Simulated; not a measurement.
# C5OH10F2, r2SCAN: a self-consistent calculation at fixed positions

Program: an electronic-structure code (development build), plane waves with its own PAW datasets. The system is an isolated atom, molecule or cluster in a periodic box.

## Input

Lengths are in Å, energies in eV and positions fractional. Keys for the starting density, mixing and convergence are left out.

```yaml
crystal:
  lattice:
    - [14.194824, 0.0, 0.0]
    - [0.0, 13.14443, 0.0]
    - [0.0, 0.0, 14.832052]
  atoms:
    - { symbol: C, position: [0.423441139, 0.441395494, 0.601740881] }
    - { symbol: O, position: [0.359983995, 0.482047458, 0.53410141] }
    - { symbol: C, position: [0.398238731, 0.568407832, 0.496327946] }
    - { symbol: C, position: [0.427285078, 0.549361619, 0.399553553] }
    - { symbol: C, position: [0.510354115, 0.474561506, 0.395216259] }
    - { symbol: C, position: [0.596637957, 0.52970896, 0.437289554] }
    - { symbol: H, position: [0.398967634, 0.369894072, 0.62337933] }
    - { symbol: H, position: [0.489389062, 0.433921788, 0.575677166] }
    - { symbol: F, position: [0.422829707, 0.504917581, 0.672193259] }
    - { symbol: H, position: [0.342522507, 0.629197671, 0.494138621] }
    - { symbol: H, position: [0.459618687, 0.598143622, 0.531129142] }
    - { symbol: H, position: [0.368609655, 0.509627647, 0.364327858] }
    - { symbol: F, position: [0.447289316, 0.630105928, 0.35640852] }
    - { symbol: H, position: [0.524022787, 0.456760923, 0.327806741] }
    - { symbol: H, position: [0.495059349, 0.409918036, 0.433157256] }
    - { symbol: H, position: [0.591455194, 0.528507587, 0.50924256] }
    - { symbol: H, position: [0.597094691, 0.607234775, 0.411294071] }
    - { symbol: H, position: [0.657477493, 0.488340154, 0.414339291] }
kpoints:
  mp_grid: { grid: [1, 1, 1], shift: [0.0, 0.0, 0.0] }
magnetization:
  spin_polarized: false
scf:
  occupations: { method: fermi_dirac }
  lower_state_search: "off"
hamiltonian:
  pseudopotentials: { kind: paw }
  xc: r2scan
basis:
  ecutwfc: 500
```

## Result

- Free energy: -3604.8989 eV per cell, -200.2722 eV per atom (its zero depends on the PAW datasets)
- Energy extrapolated to zero smearing: -3604.8989 eV per cell
- Valence electrons: 50
- k-points at the start of the run: 1
- Spin: not polarised

Electrons near each atom are the smooth valence density's integral over a sphere (radii in Å: C 1.06, O 0.95, H 0.66, F 0.96). The spheres may overlap, only waves up to 11 Å⁻¹ are summed, and the values aren't ionic charges.

| Atom | Electrons |
|---|---|
| C 1 | 5.21 |
| O 2 | 6.01 |
| C 3 | 4.94 |
| C 4 | 5.36 |
| C 5 | 4.76 |
| C 6 | 4.66 |
| H 7 | 0.95 |
| H 8 | 1.00 |
| F 9 | 6.90 |
| H 10 | 0.85 |
| H 11 | 0.90 |
| H 12 | 0.88 |
| F 13 | 6.99 |
| H 14 | 0.95 |
| H 15 | 0.95 |
| H 16 | 0.91 |
| H 17 | 0.88 |
| H 18 | 0.90 |

Long-wave Fourier components of the smooth valence density, as its integral over the cell times exp(-iG·r), in electrons:

| h k l | d, Å | Re | Im |
|---|---|---|---|
| 0 0 1 | 14.832 | -38.3 | -3.71 |
| 1 0 0 | 14.195 | -41.6 | -13.9 |
| 0 1 0 | 13.144 | -44.5 | 6.36 |
| 1 0 1 | 10.255 | 35.1 | 14.2 |
| 1 0 -1 | 10.255 | 27.6 | 6.57 |
| 0 1 1 | 9.837 | 39.9 | -2.73 |
| 0 1 -1 | 9.837 | 28.5 | -6.54 |
| 1 1 0 | 9.645 | 38.4 | 6.65 |
| 1 -1 0 | 9.645 | 35.2 | 17.7 |
| 1 1 1 | 8.085 | -38.0 | -9.30 |
| 1 1 -1 | 8.085 | -19.9 | -1.06 |
| 1 -1 1 | 8.085 | -25.7 | -13.1 |
| 1 -1 -1 | 8.085 | -27.8 | -12.9 |
| 0 0 2 | 7.416 | 13.2 | 6.97 |

This state isn't known to be the ground state.
